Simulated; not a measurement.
# Tm2S, PBE: a self-consistent calculation at fixed positions

Program: an electronic-structure code (development build), plane waves with its own PAW datasets. The cell is a known structure type with other elements put in, then strained and with its atoms displaced. It was generated, and needn't be a real material.

## Input

Lengths are in Å, energies in eV and positions fractional. Keys for the starting density, mixing and convergence are left out.

```yaml
crystal:
  lattice:
    - [2.578456, 4.387516, 0.020609]
    - [-2.605571, 4.403171, -0.079105]
    - [0.058872, -0.01994, 2.99791]
  atoms:
    - { symbol: Tm, position: [0.339448, 0.325479, 0.451228] }
    - { symbol: Tm, position: [0.679895, 0.664436, 0.524122] }
    - { symbol: S, position: [0.04613, 0.991692, 0.927704] }
kpoints:
  mp_grid: { grid: [4, 4, 6], shift: [0.5, 0.5, 0.5] }
magnetization:
  spin_polarized: false
scf:
  occupations: { method: fermi_dirac }
  lower_state_search: "off"
hamiltonian:
  pseudopotentials: { kind: paw }
  xc: pbe
basis:
  ecutwfc: 420
```

## Result

- Free energy: -26725.1611 eV per cell, -8908.3870 eV per atom (its zero depends on the PAW datasets)
- Energy extrapolated to zero smearing: -26724.8790 eV per cell
- Valence electrons: 52
- k-points at the start of the run: 48
- Spin: not polarised

Electrons near each atom are the smooth valence density's integral over a sphere (radii in Å: Tm 1.40, S 1.32). The spheres may overlap, only waves up to 11 Å⁻¹ are summed, and the values aren't ionic charges.

| Atom | Electrons |
|---|---|
| Tm 1 | 21.07 |
| Tm 2 | 21.08 |
| S 3 | 5.17 |

Long-wave Fourier components of the smooth valence density, as its integral over the cell times exp(-iG·r), in electrons:

| h k l | d, Å | Re | Im |
|---|---|---|---|
| 0 1 0 | 4.475 | -14.1 | -0.36 |
| 1 0 0 | 4.452 | -14.1 | -0.11 |
| 1 1 0 | 4.395 | -16.0 | -0.41 |
| 0 0 1 | 2.996 | -28.1 | -1.20 |
| 1 -1 0 | 2.591 | 30.6 | -3.32 |
| 1 2 0 | 2.557 | 30.4 | -0.27 |
| 2 1 0 | 2.544 | 30.0 | -3.49 |
| 0 1 -1 | 2.537 | 20.7 | -1.58 |
| 1 0 1 | 2.517 | 9.33 | 0.42 |
| 1 1 -1 | 2.491 | 10.5 | -2.06 |
| 1 1 1 | 2.461 | 21.4 | 1.32 |
| 1 0 -1 | 2.455 | 19.5 | -3.64 |
| 0 1 1 | 2.445 | 8.92 | 1.61 |
| 0 2 0 | 2.237 | -12.4 | -0.74 |

This state isn't known to be the ground state.
